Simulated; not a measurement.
# Ho2Ir4, PBE: a self-consistent calculation at fixed positions

Program: an electronic-structure code (development build), plane waves with its own PAW datasets. The cell is strained, with displaced atoms. It was generated, and needn't be a real material.

## Input

Lengths are in Å, energies in eV and positions fractional. Keys for the starting density, mixing and convergence are left out.

```yaml
crystal:
  lattice:
    - [-0.025102, 3.752534, 3.747259]
    - [3.747887, -0.015886, 3.738043]
    - [3.737613, 3.733045, -0.005613]
  atoms:
    - { symbol: Ho, position: [0.986589, 0.966786, 0.034174], spin: 4.0 }
    - { symbol: Ho, position: [0.23293, 0.233965, 0.291497], spin: 4.0 }
    - { symbol: Ir, position: [0.625026, 0.639347, 0.586454], spin: -1.0 }
    - { symbol: Ir, position: [0.127409, 0.625188, 0.599111], spin: -1.0 }
    - { symbol: Ir, position: [0.677951, 0.597524, 0.113668], spin: -1.0 }
    - { symbol: Ir, position: [0.622972, 0.12765, 0.594261], spin: -1.0 }
kpoints:
  mp_grid: { grid: [4, 4, 4], shift: [0.0, 0.0, 0.5] }
magnetization:
  spin_polarized: true
scf:
  occupations: { method: fermi_dirac, width: 0.0943 }
hamiltonian:
  pseudopotentials: { kind: paw }
  xc: pbe
basis:
  ecutwfc: 420
```

## Result

- Free energy: -70383.4624 eV per cell, -11730.5771 eV per atom (its zero depends on the PAW datasets)
- Energy extrapolated to zero smearing: -70383.3603 eV per cell
- Valence electrons: 110
- k-points at the start of the run: 32
- Spin: collinear
- Total spin moment of the cell: about 7.5 μB

Electrons near each atom are the smooth valence density's integral over a sphere (radii in Å: Ho 1.40, Ir 1.40). The spheres may overlap, only waves up to 11 Å⁻¹ are summed, and the values aren't ionic charges. The spin moments are the program's own, from other spheres that don't overlap.

| Atom | Electrons | Spin moment, μB |
|---|---|---|
| Ho 1 | 19.07 | 3.70 |
| Ho 2 | 19.06 | 3.71 |
| Ir 3 | 16.26 | 0.03 |
| Ir 4 | 16.21 | 0.02 |
| Ir 5 | 16.24 | 0.01 |
| Ir 6 | 16.22 | 0.02 |

Long-wave Fourier components of the smooth valence density, as its integral over the cell times exp(-iG·r), in electrons:

| h k l | d, Å | Re | Im |
|---|---|---|---|
| 1 0 0 | 4.351 | 3.12 | 5.64 |
| 0 1 0 | 4.337 | -1.27 | 4.33 |
| 0 0 1 | 4.321 | -10.8 | -6.47 |
| 1 1 1 | 4.313 | 0.02 | -1.28 |
| 0 1 1 | 3.755 | -1.05 | 2.12 |
| 1 0 1 | 3.751 | 6.72 | 0.41 |
| 1 1 0 | 3.745 | -3.09 | 1.49 |
| 1 -1 0 | 2.666 | 23.3 | -5.05 |
| 1 0 -1 | 2.657 | 23.5 | 9.44 |
| 2 1 1 | 2.651 | 23.5 | -1.63 |
| 0 1 -1 | 2.649 | 22.2 | 6.10 |
| 1 2 1 | 2.647 | 23.9 | 4.00 |
| 1 1 2 | 2.641 | 23.3 | -2.80 |
| 1 -1 -1 | 2.272 | 20.6 | 16.8 |

This state isn't known to be the ground state. An open f shell has many self-consistent states, and a run often ends in a higher one.
